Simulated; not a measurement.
# Ga2Pt2Sr5IN, PBE: a self-consistent calculation at fixed positions

Program: an electronic-structure code (development build), plane waves with its own PAW datasets. The cell is a stack of two films. It was generated, and needn't be a real material.

## Input

Lengths are in Å, energies in eV and positions fractional. Keys for the starting density, mixing and convergence are left out.

```yaml
crystal:
  lattice:
    - [4.067952, -0.003472, -0.019285]
    - [1.024478, 9.259798, 0.129773]
    - [-0.043427, 0.137243, 9.299956]
  atoms:
    - { symbol: Ga, position: [0.219029, 0.517061, 0.371849] }
    - { symbol: Ga, position: [0.974492, 0.032345, 0.537454] }
    - { symbol: Pt, position: [0.693873, 0.653761, 0.381866] }
    - { symbol: Pt, position: [0.584333, 0.879836, 0.468494] }
    - { symbol: Sr, position: [0.057814, 0.850976, 0.146618] }
    - { symbol: Sr, position: [0.463682, 0.166481, 0.266507] }
    - { symbol: Sr, position: [0.776967, 0.479077, 0.065941] }
    - { symbol: I, position: [0.984743, 0.986929, 0.856413] }
    - { symbol: Sr, position: [0.07436, 0.743414, 0.702429] }
    - { symbol: Sr, position: [0.504032, 0.109861, 0.705324] }
    - { symbol: "N", position: [0.514606, 0.499853, 0.850203] }
kpoints:
  mp_grid: { grid: [5, 2, 2], shift: [0.5, 0.5, 0.0] }
magnetization:
  spin_polarized: false
scf:
  occupations: { method: fermi_dirac }
  lower_state_search: "off"
hamiltonian:
  pseudopotentials: { kind: paw }
  xc: pbe
basis:
  ecutwfc: 420
```

## Result

- Free energy: -58227.6621 eV per cell, -5293.4238 eV per atom (its zero depends on the PAW datasets)
- Energy extrapolated to zero smearing: -58227.5282 eV per cell
- Valence electrons: 134
- k-points at the start of the run: 10
- Spin: not polarised

Electrons near each atom are the smooth valence density's integral over a sphere (radii in Å: Ga 1.40, Pt 1.40, Sr 1.40, I 1.40, N 1.02). The spheres may overlap, only waves up to 11 Å⁻¹ are summed, and the values aren't ionic charges.

| Atom | Electrons |
|---|---|
| Ga 1 | 12.11 |
| Ga 2 | 12.38 |
| Pt 3 | 17.24 |
| Pt 4 | 17.25 |
| Sr 5 | 8.05 |
| Sr 6 | 8.01 |
| Sr 7 | 8.15 |
| I 8 | 15.46 |
| Sr 9 | 8.12 |
| Sr 10 | 8.45 |
| N 11 | 4.41 |

Long-wave Fourier components of the smooth valence density, as its integral over the cell times exp(-iG·r), in electrons:

| h k l | d, Å | Re | Im |
|---|---|---|---|
| 0 0 1 | 9.297 | -29.7 | -6.83 |
| 0 1 0 | 9.258 | 20.8 | 27.4 |
| 0 1 1 | 6.658 | -1.46 | 8.37 |
| 0 1 -1 | 6.466 | -14.8 | -39.5 |
| 0 0 2 | 4.648 | 4.06 | 25.6 |
| 0 2 0 | 4.629 | 30.3 | -8.42 |
| 0 1 2 | 4.204 | -6.83 | -2.83 |
| 0 2 1 | 4.193 | 1.03 | 19.2 |
| 0 1 -2 | 4.106 | 15.6 | 20.7 |
| 0 2 -1 | 4.096 | 4.46 | 1.75 |
| 1 0 0 | 4.043 | 4.44 | 12.6 |
| 1 1 0 | 3.864 | 3.74 | 8.58 |
| 1 0 -1 | 3.725 | 10.3 | -16.7 |
| 1 0 1 | 3.691 | 15.2 | 7.96 |

This state isn't known to be the ground state.
